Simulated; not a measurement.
# Pb2S2P6, a composed functional: a self-consistent calculation at fixed positions

Program: an electronic-structure code (development build), plane waves with its own PAW datasets. The cell is a known structure type with other elements put in, at an estimated volume. It was generated, and needn't be a real material.

## Input

Lengths are in Å, energies in eV and positions fractional. Keys for the starting density, mixing and convergence are left out.

```yaml
crystal:
  lattice:
    - [5.005647, 0.0, 0.0]
    - [0.0, 5.925664, 0.0]
    - [-1.990292, 0.0, 6.832825]
  atoms:
    - { symbol: Pb, position: [0.6458, 0.25, 0.2806] }
    - { symbol: Pb, position: [0.3542, 0.75, 0.7194] }
    - { symbol: S, position: [0.0857, 0.75, 0.1756] }
    - { symbol: S, position: [0.9143, 0.25, 0.8244] }
    - { symbol: P, position: [0.7408, 0.75, 0.1409] }
    - { symbol: P, position: [0.2592, 0.25, 0.8591] }
    - { symbol: P, position: [0.1996, 0.527, 0.3269] }
    - { symbol: P, position: [0.8004, 0.027, 0.6731] }
    - { symbol: P, position: [0.8004, 0.473, 0.6731] }
    - { symbol: P, position: [0.1996, 0.973, 0.3269] }
kpoints:
  mp_grid: { grid: [2, 2, 2], shift: [0, 0, 0] }
magnetization:
  spin_polarized: false
scf:
  occupations: { method: gaussian, width: 0.017 }
hamiltonian:
  pseudopotentials: { kind: paw }
  xc: { preset: r2scan0, exx: 0.354 }
basis:
  ecutwfc: 500
```

## Result

The hybrid ran on the mesh above. Its free energy and density were then corrected to a 4×3×3 mesh, by adding the change that an r2SCAN run showed between the two meshes.

- Free energy: -30175.4414 eV per cell, -3017.5441 eV per atom (its zero depends on the PAW datasets)
- Valence electrons: 70
- k-points at the start of the run: 8
- Spin: not polarised

Electrons near each atom are the smooth valence density's integral over a sphere (radii in Å: Pb 1.40, S 1.32, P 1.39). The spheres may overlap, only waves up to 11 Å⁻¹ are summed, and the values aren't ionic charges.

| Atom | Electrons |
|---|---|
| Pb 1 | 11.92 |
| Pb 2 | 11.92 |
| S 3 | 7.47 |
| S 4 | 7.47 |
| P 5 | 5.35 |
| P 6 | 5.35 |
| P 7 | 5.33 |
| P 8 | 5.33 |
| P 9 | 5.33 |
| P 10 | 5.33 |

Long-wave Fourier components of the smooth valence density, as its integral over the cell times exp(-iG·r), in electrons:

| h k l | d, Å | Re | Im |
|---|---|---|---|
| 0 0 1 | 6.833 | -2.50 | 0.00 |
| 1 0 0 | 4.806 | -1.73 | 0.00 |
| 1 0 -1 | 4.580 | -3.05 | 0.00 |
| 0 1 1 | 4.477 | -5.92 | 0.00 |
| 0 1 -1 | 4.477 | 5.92 | 0.00 |
| 1 1 0 | 3.733 | 14.4 | 0.00 |
| 1 -1 0 | 3.733 | -14.4 | 0.00 |
| 1 1 -1 | 3.623 | -21.1 | 0.00 |
| 1 -1 -1 | 3.623 | 21.1 | 0.00 |
| 1 0 1 | 3.498 | 9.03 | 0.00 |
| 0 0 2 | 3.416 | -25.5 | 0.00 |
| 1 0 -2 | 3.246 | 1.50 | 0.00 |
| 1 1 1 | 3.012 | 9.25 | 0.00 |
| 1 -1 1 | 3.012 | -9.25 | 0.00 |

This state isn't known to be the ground state.
